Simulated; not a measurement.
# Sm2Pd5Ga9, BLYP: a self-consistent calculation at fixed positions

Program: an electronic-structure code (development build), plane waves with its own PAW datasets. The cell is a known structure type with other elements put in, at an estimated volume. It was generated, and needn't be a real material.

## Input

Lengths are in Å, energies in eV and positions fractional. Keys for the starting density, mixing and convergence are left out.

```yaml
crystal:
  lattice:
    - [0.0, 6.21989, 0.0]
    - [6.21989, 0.0, 0.0]
    - [3.109945, 3.109945, -6.821896]
  atoms:
    - { symbol: Sm, position: [0.5, 0.0, 0.0] }
    - { symbol: Sm, position: [0.0, 0.5, 0.0] }
    - { symbol: Pd, position: [0.1797, 0.1797, 0.6406] }
    - { symbol: Pd, position: [0.8203, 0.8203, 0.3594] }
    - { symbol: Pd, position: [0.75, 0.25, 0.5] }
    - { symbol: Pd, position: [0.25, 0.75, 0.5] }
    - { symbol: Pd, position: [0.5, 0.5, 0.0] }
    - { symbol: Ga, position: [0.4404, 0.4404, 0.6999] }
    - { symbol: Ga, position: [0.4404, 0.8597, 0.6999] }
    - { symbol: Ga, position: [0.8597, 0.8597, 0.6999] }
    - { symbol: Ga, position: [0.8597, 0.4404, 0.6999] }
    - { symbol: Ga, position: [0.5596, 0.1403, 0.3001] }
    - { symbol: Ga, position: [0.5596, 0.5596, 0.3001] }
    - { symbol: Ga, position: [0.1403, 0.5596, 0.3001] }
    - { symbol: Ga, position: [0.1403, 0.1403, 0.3001] }
    - { symbol: Ga, position: [0.0, 0.0, 0.0] }
kpoints:
  mp_grid: { grid: [3, 3, 3], shift: [0.0, 0.0, 0.5] }
magnetization:
  spin_polarized: false
scf:
  occupations: { method: fermi_dirac }
  lower_state_search: "off"
hamiltonian:
  pseudopotentials: { kind: paw }
  xc: blyp
basis:
  ecutwfc: 420
```

## Result

- Free energy: -85602.4294 eV per cell, -5350.1518 eV per atom (its zero depends on the PAW datasets)
- Energy extrapolated to zero smearing: -85601.9110 eV per cell
- Valence electrons: 239
- k-points at the start of the run: 6
- Spin: not polarised

Electrons near each atom are the smooth valence density's integral over a sphere (radii in Å: Sm 1.40, Pd 1.40, Ga 1.40). The spheres may overlap, only waves up to 11 Å⁻¹ are summed, and the values aren't ionic charges.

| Atom | Electrons |
|---|---|
| Sm 1 | 13.87 |
| Sm 2 | 13.87 |
| Pd 3 | 17.49 |
| Pd 4 | 17.49 |
| Pd 5 | 17.65 |
| Pd 6 | 17.65 |
| Pd 7 | 17.44 |
| Ga 8 | 12.26 |
| Ga 9 | 12.26 |
| Ga 10 | 12.26 |
| Ga 11 | 12.26 |
| Ga 12 | 12.26 |
| Ga 13 | 12.26 |
| Ga 14 | 12.26 |
| Ga 15 | 12.26 |
| Ga 16 | 12.11 |

Long-wave Fourier components of the smooth valence density, as its integral over the cell times exp(-iG·r), in electrons:

| h k l | d, Å | Re | Im |
|---|---|---|---|
| 0 0 1 | 6.822 | -27.1 | 0.00 |
| 0 1 0 | 5.660 | -4.38 | 0.00 |
| 1 0 0 | 5.660 | -4.38 | 0.00 |
| 0 1 1 | 5.660 | -4.38 | 0.00 |
| 1 0 1 | 5.660 | -4.38 | 0.00 |
| 1 1 1 | 4.398 | 7.46 | 0.00 |
| 1 -1 0 | 4.398 | 7.46 | 0.00 |
| 1 1 0 | 3.696 | 11.1 | 0.00 |
| 1 1 2 | 3.696 | 11.1 | 0.00 |
| 1 -1 1 | 3.696 | 11.1 | 0.00 |
| 1 -1 -1 | 3.696 | 11.1 | 0.00 |
| 0 1 -1 | 3.671 | -10.2 | 0.00 |
| 1 0 -1 | 3.671 | -10.2 | 0.00 |
| 0 1 2 | 3.671 | -10.2 | 0.00 |

This state isn't known to be the ground state.
